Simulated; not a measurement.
# Pt4Ga8, PBE: a self-consistent calculation at fixed positions

Program: an electronic-structure code (development build), plane waves with its own PAW datasets. The cell is strained, with displaced atoms. It was generated, and needn't be a real material.

## Input

Lengths are in Å, energies in eV and positions fractional. Keys for the starting density, mixing and convergence are left out.

```yaml
crystal:
  lattice:
    - [-2.956297, 5.884579, 3.005002]
    - [2.842187, -2.885732, 5.782779]
    - [2.863202, 2.897943, -0.004402]
  atoms:
    - { symbol: Pt, position: [0.982524, 0.02317, 0.982138] }
    - { symbol: Pt, position: [0.015476, 0.485248, 0.425106] }
    - { symbol: Pt, position: [0.535874, 0.725376, 0.785307] }
    - { symbol: Pt, position: [0.529043, 0.273186, 0.181785] }
    - { symbol: Ga, position: [0.149045, 0.184979, 0.510224] }
    - { symbol: Ga, position: [0.172382, 0.703511, 0.867772] }
    - { symbol: Ga, position: [0.650578, 0.91985, 0.238021] }
    - { symbol: Ga, position: [0.611463, 0.404246, 0.716785] }
    - { symbol: Ga, position: [0.397389, 0.571427, 0.258954] }
    - { symbol: Ga, position: [0.393939, 0.041356, 0.808002] }
    - { symbol: Ga, position: [0.855948, 0.290827, 0.059974] }
    - { symbol: Ga, position: [0.911571, 0.804281, 0.595043] }
kpoints:
  mp_grid: { grid: [3, 3, 5], shift: [0.0, 0.5, 0.5] }
magnetization:
  spin_polarized: false
scf:
  occupations: { method: fermi_dirac }
  lower_state_search: "off"
hamiltonian:
  pseudopotentials: { kind: paw }
  xc: pbe
basis:
  ecutwfc: 420
```

## Result

- Free energy: -80356.3778 eV per cell, -6696.3648 eV per atom (its zero depends on the PAW datasets)
- Energy extrapolated to zero smearing: -80356.3049 eV per cell
- Valence electrons: 176
- k-points at the start of the run: 23
- Spin: not polarised

Electrons near each atom are the smooth valence density's integral over a sphere (radii in Å: Pt 1.40, Ga 1.40). The spheres may overlap, only waves up to 11 Å⁻¹ are summed, and the values aren't ionic charges.

| Atom | Electrons |
|---|---|
| Pt 1 | 17.60 |
| Pt 2 | 17.21 |
| Pt 3 | 17.62 |
| Pt 4 | 17.76 |
| Ga 5 | 12.50 |
| Ga 6 | 12.16 |
| Ga 7 | 12.41 |
| Ga 8 | 13.20 |
| Ga 9 | 12.76 |
| Ga 10 | 12.19 |
| Ga 11 | 12.83 |
| Ga 12 | 12.36 |

Long-wave Fourier components of the smooth valence density, as its integral over the cell times exp(-iG·r), in electrons:

| h k l | d, Å | Re | Im |
|---|---|---|---|
| 0 1 0 | 6.968 | -1.35 | -2.61 |
| 1 0 0 | 6.835 | -4.32 | 5.17 |
| 1 -1 0 | 5.327 | 3.28 | 4.76 |
| 1 1 0 | 4.528 | 11.7 | 0.41 |
| 1 0 1 | 3.913 | -5.05 | 6.99 |
| 0 0 1 | 3.895 | 9.35 | 5.74 |
| 1 -1 1 | 3.492 | 9.20 | 9.65 |
| 0 2 0 | 3.484 | -7.24 | 1.82 |
| 0 1 1 | 3.458 | -4.27 | 4.91 |
| 2 0 0 | 3.418 | 43.2 | -8.49 |
| 0 1 -1 | 3.345 | 37.5 | -12.5 |
| 1 1 1 | 3.337 | 53.8 | 2.89 |
| 1 -2 0 | 3.328 | 45.3 | -3.46 |
| 2 -1 0 | 3.285 | -3.77 | 7.26 |

This state isn't known to be the ground state.
